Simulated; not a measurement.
# B4COCl6, a composed functional: a self-consistent calculation at fixed positions

Program: an electronic-structure code (development build), plane waves with its own PAW datasets. The cell matches entry 7111137 of the Crystallography Open Database, at 0.974 times its volume per atom.

## Input

Lengths are in Å, energies in eV and positions fractional. Keys for the starting density, mixing and convergence are left out.

```yaml
crystal:
  lattice:
    - [5.526485, 3.19072, 2.506665]
    - [-5.526485, 3.19072, 2.506665]
    - [0.0, -6.381439, 2.506665]
  atoms:
    - { symbol: B, position: [0.3011, 0.301, 0.3011] }
    - { symbol: B, position: [0.3183, 0.3183, 0.0671] }
    - { symbol: B, position: [0.0671, 0.3183, 0.3183] }
    - { symbol: B, position: [0.3183, 0.0671, 0.3183] }
    - { symbol: C, position: [0.5047, 0.5046, 0.5047] }
    - { symbol: O, position: [0.6484, 0.6483, 0.6484] }
    - { symbol: Cl, position: [0.11823, 0.11824, 0.79823] }
    - { symbol: Cl, position: [0.79823, 0.11823, 0.11824] }
    - { symbol: Cl, position: [0.11824, 0.79823, 0.11823] }
    - { symbol: Cl, position: [0.5373, 0.5373, 0.0806] }
    - { symbol: Cl, position: [0.0806, 0.5373, 0.5373] }
    - { symbol: Cl, position: [0.5373, 0.0806, 0.5373] }
kpoints:
  mp_grid: { grid: [3, 3, 3], shift: [0.0, 0.0, 0.0] }
magnetization:
  spin_polarized: false
scf:
  occupations: { method: methfessel_paxton, width: 0.1908 }
  lower_state_search: "off"
hamiltonian:
  pseudopotentials: { kind: paw }
  xc: { exchange: { pbe: 0.5, rpbe: 0.5 }, correlation: lyp }
basis:
  ecutwfc: 420
```

## Result

- Free energy: -7948.3752 eV per cell, -662.3646 eV per atom (its zero depends on the PAW datasets)
- Energy extrapolated to zero smearing: -7948.3752 eV per cell
- Valence electrons: 64
- k-points at the start of the run: 10
- Spin: not polarised

Electrons near each atom are the smooth valence density's integral over a sphere (radii in Å: B 1.15, C 1.06, O 0.95, Cl 1.28). The spheres may overlap, only waves up to 11 Å⁻¹ are summed, and the values aren't ionic charges.

| Atom | Electrons |
|---|---|
| B 1 | 3.87 |
| B 2 | 3.42 |
| B 3 | 3.42 |
| B 4 | 3.42 |
| C 5 | 5.31 |
| O 6 | 6.09 |
| Cl 7 | 6.37 |
| Cl 8 | 6.37 |
| Cl 9 | 6.37 |
| Cl 10 | 6.37 |
| Cl 11 | 6.37 |
| Cl 12 | 6.37 |

Long-wave Fourier components of the smooth valence density, as its integral over the cell times exp(-iG·r), in electrons:

| h k l | d, Å | Re | Im |
|---|---|---|---|
| 0 0 1 | 5.913 | -3.06 | -5.54 |
| 1 0 0 | 5.913 | -3.06 | -5.54 |
| 0 1 0 | 5.913 | -3.06 | -5.55 |
| 1 0 -1 | 5.527 | 8.91 | 0.00 |
| 0 1 -1 | 5.527 | 8.91 | 0.01 |
| 1 -1 0 | 5.527 | 8.91 | -0.01 |
| 1 1 -1 | 4.038 | 6.96 | 4.21 |
| 1 -1 -1 | 4.038 | 6.96 | -4.21 |
| 1 -1 1 | 4.038 | 6.96 | 4.22 |
| 0 1 1 | 3.500 | 1.48 | -0.59 |
| 1 1 0 | 3.500 | 1.48 | -0.59 |
| 1 0 1 | 3.500 | 1.48 | -0.59 |
| 2 0 -1 | 3.260 | -14.0 | 1.80 |
| 1 0 -2 | 3.260 | -14.0 | -1.80 |

This state isn't known to be the ground state.
